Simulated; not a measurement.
# Sn8Au2, PBEsol: a self-consistent calculation at fixed positions

Program: an electronic-structure code (development build), plane waves with its own PAW datasets. The cell is a known structure type with other elements put in, at an estimated volume. It was generated, and needn't be a real material.

## Input

Lengths are in Å, energies in eV and positions fractional. Keys for the starting density, mixing and convergence are left out.

```yaml
crystal:
  lattice:
    - [-6.458725, 0.0, 0.0]
    - [0.0, -6.512001, 0.0]
    - [0.0, 3.256001, 5.785739]
  atoms:
    - { symbol: Sn, position: [0.8298, 0.803, 0.2622] }
    - { symbol: Sn, position: [0.1702, 0.4592, 0.2622] }
    - { symbol: Sn, position: [0.6702, 0.303, 0.2622] }
    - { symbol: Sn, position: [0.3298, 0.9592, 0.2622] }
    - { symbol: Au, position: [0.0, 0.0, 0.0] }
    - { symbol: Au, position: [0.5, 0.5, 0.0] }
    - { symbol: Sn, position: [0.6697, 0.7114, 0.7552] }
    - { symbol: Sn, position: [0.3303, 0.0438, 0.7552] }
    - { symbol: Sn, position: [0.8303, 0.2114, 0.7552] }
    - { symbol: Sn, position: [0.1697, 0.5438, 0.7552] }
kpoints:
  mp_grid: { grid: [3, 3, 3], shift: [0.5, 0.0, 0.0] }
magnetization:
  spin_polarized: false
scf:
  occupations: { method: fermi_dirac }
  lower_state_search: "off"
hamiltonian:
  pseudopotentials: { kind: paw }
  xc: pbesol
basis:
  ecutwfc: 420
```

## Result

- Free energy: -73613.2326 eV per cell, -7361.3233 eV per atom (its zero depends on the PAW datasets)
- Energy extrapolated to zero smearing: -73613.1530 eV per cell
- Valence electrons: 150
- k-points at the start of the run: 8
- Spin: not polarised

Electrons near each atom are the smooth valence density's integral over a sphere (radii in Å: Sn 1.40, Au 1.40). The spheres may overlap, only waves up to 11 Å⁻¹ are summed, and the values aren't ionic charges.

| Atom | Electrons |
|---|---|
| Sn 1 | 12.21 |
| Sn 2 | 12.21 |
| Sn 3 | 12.21 |
| Sn 4 | 12.21 |
| Au 5 | 18.03 |
| Au 6 | 18.03 |
| Sn 7 | 12.23 |
| Sn 8 | 12.23 |
| Sn 9 | 12.23 |
| Sn 10 | 12.23 |

Long-wave Fourier components of the smooth valence density, as its integral over the cell times exp(-iG·r), in electrons:

| h k l | d, Å | Re | Im |
|---|---|---|---|
| 0 0 1 | 5.786 | 30.9 | 0.12 |
| 1 1 0 | 4.263 | 15.9 | -0.11 |
| 1 -1 0 | 4.263 | 15.9 | 0.11 |
| 1 1 -1 | 4.263 | 15.9 | 0.11 |
| 1 -1 1 | 4.263 | 15.9 | -0.11 |
| 0 2 -1 | 3.256 | -11.4 | 0.00 |
| 2 0 0 | 3.229 | -12.0 | 0.00 |
| 1 1 1 | 2.952 | 34.0 | -1.26 |
| 1 1 -2 | 2.952 | 34.0 | 1.26 |
| 1 -1 2 | 2.952 | 34.0 | -1.26 |
| 1 -1 -1 | 2.952 | 34.0 | 1.26 |
| 1 2 -1 | 2.907 | -1.01 | 0.00 |
| 1 -2 1 | 2.907 | 1.01 | 0.00 |
| 0 0 2 | 2.893 | -39.9 | 6.86 |

This state isn't known to be the ground state.
